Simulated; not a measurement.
# Ga8Ge2Li2Cu4, PBE: a self-consistent calculation at fixed positions

Program: an electronic-structure code (development build), plane waves with its own PAW datasets. The cell is a stack of two films. It was generated, and needn't be a real material.

## Input

Lengths are in Å, energies in eV and positions fractional. Keys for the starting density, mixing and convergence are left out.

```yaml
crystal:
  lattice:
    - [4.214067, 0.033274, -0.072629]
    - [0.377431, -7.109572, 0.042814]
    - [-0.159918, -0.067456, 9.95275]
  atoms:
    - { symbol: Ga, position: [0.72653, 0.837184, 0.293717] }
    - { symbol: Ga, position: [0.730974, 0.362354, 0.058541] }
    - { symbol: Ge, position: [0.765569, 0.423658, 0.287334] }
    - { symbol: Ge, position: [0.672349, 0.929155, 0.047993] }
    - { symbol: Li, position: [0.209583, 0.634812, 0.158601] }
    - { symbol: Li, position: [0.235321, 0.182064, 0.169736] }
    - { symbol: Cu, position: [0.514096, 0.069246, 0.668743] }
    - { symbol: Cu, position: [0.449522, 0.445435, 0.566917] }
    - { symbol: Cu, position: [0.159822, 0.901889, 0.926709] }
    - { symbol: Cu, position: [0.999851, 0.76315, 0.618783] }
    - { symbol: Ga, position: [0.881196, 0.200706, 0.429402] }
    - { symbol: Ga, position: [0.056858, 0.365223, 0.800403] }
    - { symbol: Ga, position: [0.490654, 0.640958, 0.945329] }
    - { symbol: Ga, position: [0.724204, 0.576662, 0.725153] }
    - { symbol: Ga, position: [0.819413, 0.136045, 0.896457] }
    - { symbol: Ga, position: [0.188288, 0.964164, 0.503733] }
kpoints:
  mp_grid: { grid: [4, 3, 2], shift: [0.5, 0.0, 0.0] }
magnetization:
  spin_polarized: false
scf:
  occupations: { method: fermi_dirac }
  lower_state_search: "off"
hamiltonian:
  pseudopotentials: { kind: paw }
  xc: pbe
basis:
  ecutwfc: 420
```

## Result

- Free energy: -65755.6205 eV per cell, -4109.7263 eV per atom (its zero depends on the PAW datasets)
- Energy extrapolated to zero smearing: -65755.5369 eV per cell
- Valence electrons: 214
- k-points at the start of the run: 12
- Spin: not polarised

Electrons near each atom are the smooth valence density's integral over a sphere (radii in Å: Ga 1.40, Ge 1.40, Li 1.40, Cu 1.40). The spheres may overlap, only waves up to 11 Å⁻¹ are summed, and the values aren't ionic charges.

| Atom | Electrons |
|---|---|
| Ga 1 | 11.78 |
| Ga 2 | 12.29 |
| Ge 3 | 13.16 |
| Ge 4 | 13.29 |
| Li 5 | 2.68 |
| Li 6 | 2.61 |
| Cu 7 | 18.33 |
| Cu 8 | 18.33 |
| Cu 9 | 18.80 |
| Cu 10 | 18.82 |
| Ga 11 | 12.32 |
| Ga 12 | 12.26 |
| Ga 13 | 12.27 |
| Ga 14 | 12.70 |
| Ga 15 | 12.74 |
| Ga 16 | 12.56 |

Long-wave Fourier components of the smooth valence density, as its integral over the cell times exp(-iG·r), in electrons:

| h k l | d, Å | Re | Im |
|---|---|---|---|
| 0 0 1 | 9.948 | -2.22 | 37.0 |
| 0 1 0 | 7.112 | 10.6 | 3.09 |
| 0 1 1 | 5.823 | 1.96 | 8.80 |
| 0 1 -1 | 5.749 | 12.4 | 3.19 |
| 0 0 2 | 4.974 | 20.0 | -8.82 |
| 1 0 0 | 4.208 | 0.87 | 33.6 |
| 0 1 2 | 4.102 | 31.4 | 13.3 |
| 0 1 -2 | 4.051 | 11.1 | -4.58 |
| 1 0 -1 | 3.924 | -23.0 | 10.7 |
| 1 0 1 | 3.829 | 19.8 | 10.3 |
| 1 1 0 | 3.696 | 27.6 | -9.30 |
| 0 2 0 | 3.556 | 19.0 | 27.8 |
| 1 -1 0 | 3.552 | -2.23 | -18.3 |
| 1 1 -1 | 3.491 | 17.8 | -17.5 |

This state isn't known to be the ground state.
